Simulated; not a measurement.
# SnI4, r2SCAN: a self-consistent calculation at fixed positions

Program: an electronic-structure code (development build), plane waves with its own PAW datasets. The cell is strained, with displaced atoms. It was generated, and needn't be a real material.

## Input

Lengths are in Å, energies in eV and positions fractional. Keys for the starting density, mixing and convergence are left out.

```yaml
crystal:
  lattice:
    - [6.012664, 0.028127, 0.023066]
    - [0.028127, 5.992658, -0.051225]
    - [0.023066, -0.051225, 6.000101]
  atoms:
    - { symbol: Sn, position: [0.989951, 0.005616, 0.011933] }
    - { symbol: I, position: [0.246011, 0.252422, 0.260514] }
    - { symbol: I, position: [0.737554, 0.749667, 0.247701] }
    - { symbol: I, position: [0.228917, 0.763273, 0.753505] }
    - { symbol: I, position: [0.754387, 0.253218, 0.740617] }
kpoints:
  mp_grid: { grid: [3, 3, 3], shift: [0.0, 0.0, 0.0] }
magnetization:
  spin_polarized: false
scf:
  occupations: { method: cold, width: 0.1853 }
  lower_state_search: "off"
hamiltonian:
  pseudopotentials: { kind: paw }
  xc: r2scan
basis:
  ecutwfc: 500
```

## Result

- Free energy: -36152.4129 eV per cell, -7230.4826 eV per atom (its zero depends on the PAW datasets)
- Energy extrapolated to zero smearing: -36152.4129 eV per cell
- Valence electrons: 82
- k-points at the start of the run: 14
- Spin: not polarised

Electrons near each atom are the smooth valence density's integral over a sphere (radii in Å: Sn 1.40, I 1.40). The spheres may overlap, only waves up to 11 Å⁻¹ are summed, and the values aren't ionic charges.

| Atom | Electrons |
|---|---|
| Sn 1 | 12.37 |
| I 2 | 15.12 |
| I 3 | 15.12 |
| I 4 | 15.15 |
| I 5 | 15.11 |

Long-wave Fourier components of the smooth valence density, as the integral over the cell of the density times exp(-iG·r), in electrons:

| h k l | d, Å | Re | Im |
|---|---|---|---|
| 1 0 0 | 6.012 | 13.3 | 0.82 |
| 0 0 1 | 5.999 | 10.5 | -0.82 |
| 0 1 0 | 5.992 | 12.4 | -0.46 |
| 0 1 -1 | 4.276 | 9.95 | 1.45 |
| 1 1 0 | 4.264 | 9.96 | -0.85 |
| 1 0 1 | 4.263 | 9.83 | 2.58 |
| 1 0 -1 | 4.230 | 9.92 | -1.34 |
| 1 -1 0 | 4.224 | 10.1 | -0.18 |
| 0 1 1 | 4.204 | 9.93 | 1.97 |
| 1 1 -1 | 3.487 | 10.3 | -44.5 |
| 1 -1 1 | 3.483 | 12.6 | -45.0 |
| 1 1 1 | 3.465 | 8.20 | 44.9 |
| 1 -1 -1 | 3.426 | 5.02 | 46.0 |
| 2 0 0 | 3.006 | -31.9 | -3.16 |

This state isn't known to be the ground state.
